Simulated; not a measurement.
# Ag4Dy2In2, PBE: a self-consistent calculation at fixed positions

Program: an electronic-structure code (development build), plane waves with its own PAW datasets. The cell is a known structure type with other elements put in, at an estimated volume. It was generated, and needn't be a real material.

## Input

Lengths are in Å, energies in eV and positions fractional. Keys for the starting density, mixing and convergence are left out.

```yaml
crystal:
  lattice:
    - [0.0, 3.51185473, 3.51185473]
    - [3.51185473, 0.0, 3.51185473]
    - [7.02370945, 7.02370945, 0.0]
  atoms:
    - { symbol: Ag, position: [0.25, 0.25, 0.125], spin: 1.98 }
    - { symbol: Ag, position: [0.25, 0.25, 0.625], spin: 1.98 }
    - { symbol: Ag, position: [0.75, 0.75, 0.375], spin: 1.98 }
    - { symbol: Ag, position: [0.75, 0.75, 0.875], spin: 1.98 }
    - { symbol: Dy, position: [0.5, 0.5, 0.25], spin: 1.98 }
    - { symbol: Dy, position: [0.5, 0.5, 0.75], spin: 1.98 }
    - { symbol: In, position: [0.0, 0.0, 0.0], spin: 1.98 }
    - { symbol: In, position: [0.0, 0.0, 0.5], spin: 1.98 }
kpoints:
  mp_grid: { grid: [5, 5, 3], shift: [0.5, 0.5, 0.0] }
magnetization:
  spin_polarized: true
scf:
  occupations: { method: fermi_dirac }
  lower_state_search: "off"
hamiltonian:
  pseudopotentials: { kind: paw }
  xc: pbe
basis:
  ecutwfc: 420
```

## Result

- Free energy: -62771.5952 eV per cell, -7846.4494 eV per atom (its zero depends on the PAW datasets)
- Valence electrons: 142
- Spin: collinear
- Total spin moment of the cell: about 9.5 μB

Electrons near each atom are the smooth valence density's integral over a sphere (radii in Å: Ag 1.40, Dy 1.40, In 1.40). The spheres may overlap, only waves up to 11 Å⁻¹ are summed, and the values aren't ionic charges. The spin moments are the program's own, from other spheres that don't overlap.

| Atom | Electrons | Spin moment, μB |
|---|---|---|
| Ag 1 | 18.10 | 0.00 |
| Ag 2 | 18.10 | 0.00 |
| Ag 3 | 18.10 | 0.00 |
| Ag 4 | 18.10 | 0.00 |
| Dy 5 | 17.80 | 4.65 |
| Dy 6 | 17.80 | 4.65 |
| In 7 | 11.45 | 0.00 |
| In 8 | 11.45 | 0.00 |

Long-wave Fourier components of the smooth valence density, as its integral over the cell times exp(-iG·r), in electrons:

| h k l | d, Å | Re | Im |
|---|---|---|---|
| 1 1 2 | 4.055 | -11.2 | 0.00 |
| 0 1 0 | 4.055 | -11.2 | 0.00 |
| 1 0 0 | 4.055 | -11.2 | 0.00 |
| 0 0 2 | 4.055 | -11.2 | 0.00 |
| 0 1 2 | 3.512 | -11.0 | 0.00 |
| 1 0 2 | 3.512 | -11.0 | 0.00 |
| 1 1 0 | 3.512 | -11.0 | 0.00 |
| 1 2 2 | 2.483 | 77.0 | 0.00 |
| 2 1 2 | 2.483 | 77.0 | 0.00 |
| 1 -1 0 | 2.483 | 77.0 | 0.00 |
| 0 1 -2 | 2.483 | 77.0 | 0.00 |
| 1 0 -2 | 2.483 | 77.0 | 0.00 |
| 1 1 4 | 2.483 | 77.0 | 0.00 |
| 2 2 2 | 2.118 | -8.27 | 0.00 |

This state isn't known to be the ground state. An open f shell has many self-consistent states, and a run often ends in a higher one.
